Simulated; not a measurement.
# Mg8O8, r2SCAN +U: a self-consistent calculation at fixed positions

Program: an electronic-structure code (development build), plane waves with its own PAW datasets. The cell is a crystal's, with a point defect. It was generated, and needn't be a real material.

## Input

Lengths are in Å, energies in eV and positions fractional. Keys for the starting density, mixing and convergence are left out.

```yaml
crystal:
  lattice:
    - [0.0, 4.23081308, 4.23081308]
    - [4.23081308, 0.0, 4.23081308]
    - [4.23081308, 4.23081308, 0.0]
  atoms:
    - { symbol: Mg, position: [0.0, 0.0, 0.0] }
    - { symbol: Mg, position: [0.015030564, 0.015030564, 0.484969436] }
    - { symbol: Mg, position: [0.015030564, 0.484969436, 0.015030564] }
    - { symbol: Mg, position: [0.015030564, 0.484969436, 0.484969436] }
    - { symbol: Mg, position: [0.484969436, 0.015030564, 0.015030564] }
    - { symbol: Mg, position: [0.484969436, 0.015030564, 0.484969436] }
    - { symbol: Mg, position: [0.484969436, 0.484969436, 0.015030564] }
    - { symbol: Mg, position: [0.5, 0.5, 0.5] }
    - { symbol: O, position: [0.25, 0.25, 0.25] }
    - { symbol: O, position: [0.25, 0.25, 0.75] }
    - { symbol: O, position: [0.25, 0.75, 0.25] }
    - { symbol: O, position: [0.25, 0.75, 0.75] }
    - { symbol: O, position: [0.75, 0.25, 0.25] }
    - { symbol: O, position: [0.75, 0.25, 0.75] }
    - { symbol: O, position: [0.75, 0.75, 0.25] }
    - { symbol: O, position: [0.75, 0.75, 0.75], spin: 1.0 }
kpoints:
  mp_grid: { grid: [4, 4, 4], shift: [0.0, 0.0, 0.0] }
magnetization:
  spin_polarized: true
scf:
  occupations: { method: fermi_dirac, width: 0.0385 }
hamiltonian:
  pseudopotentials: { kind: paw }
  xc: r2scan
  hubbard:
    projectors: all-electron-ortho-atomic
    sites: [{ species: O, l: p, u_eff: 5.33 }]
basis:
  ecutwfc: 500
total_charge: 1
```

## Result

- Free energy: -19984.5529 eV per cell, -1249.0346 eV per atom (its zero depends on the PAW datasets)
- Energy extrapolated to zero smearing: -19984.5529 eV per cell
- Valence electrons: 127
- k-points at the start of the run: 36 (the crystal's symmetry wasn't imposed)
- Spin: collinear
- Total spin moment of the cell: about 1.0 μB

Electrons near each atom are the smooth valence density's integral over a sphere (radii in Å: Mg 1.40, O 0.95). The spheres may overlap, only waves up to 11 Å⁻¹ are summed, and the values aren't ionic charges. The spin moments are the program's own, from other spheres that don't overlap.

| Atom | Electrons | Spin moment, μB |
|---|---|---|
| Mg 1 | 9.59 | 0.00 |
| Mg 2 | 9.64 | 0.00 |
| Mg 3 | 9.64 | 0.00 |
| Mg 4 | 9.61 | 0.00 |
| Mg 5 | 9.61 | 0.00 |
| Mg 6 | 9.64 | 0.00 |
| Mg 7 | 9.64 | 0.00 |
| Mg 8 | 9.59 | 0.00 |
| O 9 | 5.97 | 0.00 |
| O 10 | 5.85 | 0.02 |
| O 11 | 5.85 | 0.02 |
| O 12 | 5.86 | 0.00 |
| O 13 | 5.86 | 0.00 |
| O 14 | 5.85 | 0.02 |
| O 15 | 5.85 | 0.02 |
| O 16 | 5.52 | 0.83 |

Long-wave Fourier components of the smooth valence density, as its integral over the cell times exp(-iG·r), in electrons:

| h k l | d, Å | Re | Im |
|---|---|---|---|
| 0 0 1 | 4.885 | 0.00 | -5.01 |
| 0 1 0 | 4.885 | 0.00 | -5.01 |
| 1 0 0 | 4.885 | 0.00 | -5.01 |
| 1 1 1 | 4.885 | 0.00 | 5.01 |
| 0 1 1 | 4.231 | -0.03 | 0.00 |
| 1 0 1 | 4.231 | 0.18 | 0.00 |
| 1 1 0 | 4.231 | 0.18 | 0.00 |
| 0 1 -1 | 2.992 | 0.18 | 0.00 |
| 1 0 -1 | 2.992 | 0.31 | 0.00 |
| 1 1 2 | 2.992 | 0.31 | 0.00 |
| 1 2 1 | 2.992 | 0.31 | 0.00 |
| 1 -1 0 | 2.992 | 0.31 | 0.00 |
| 2 1 1 | 2.992 | 0.18 | 0.00 |
| 0 1 2 | 2.551 | 0.00 | -1.15 |

This state isn't known to be the ground state.
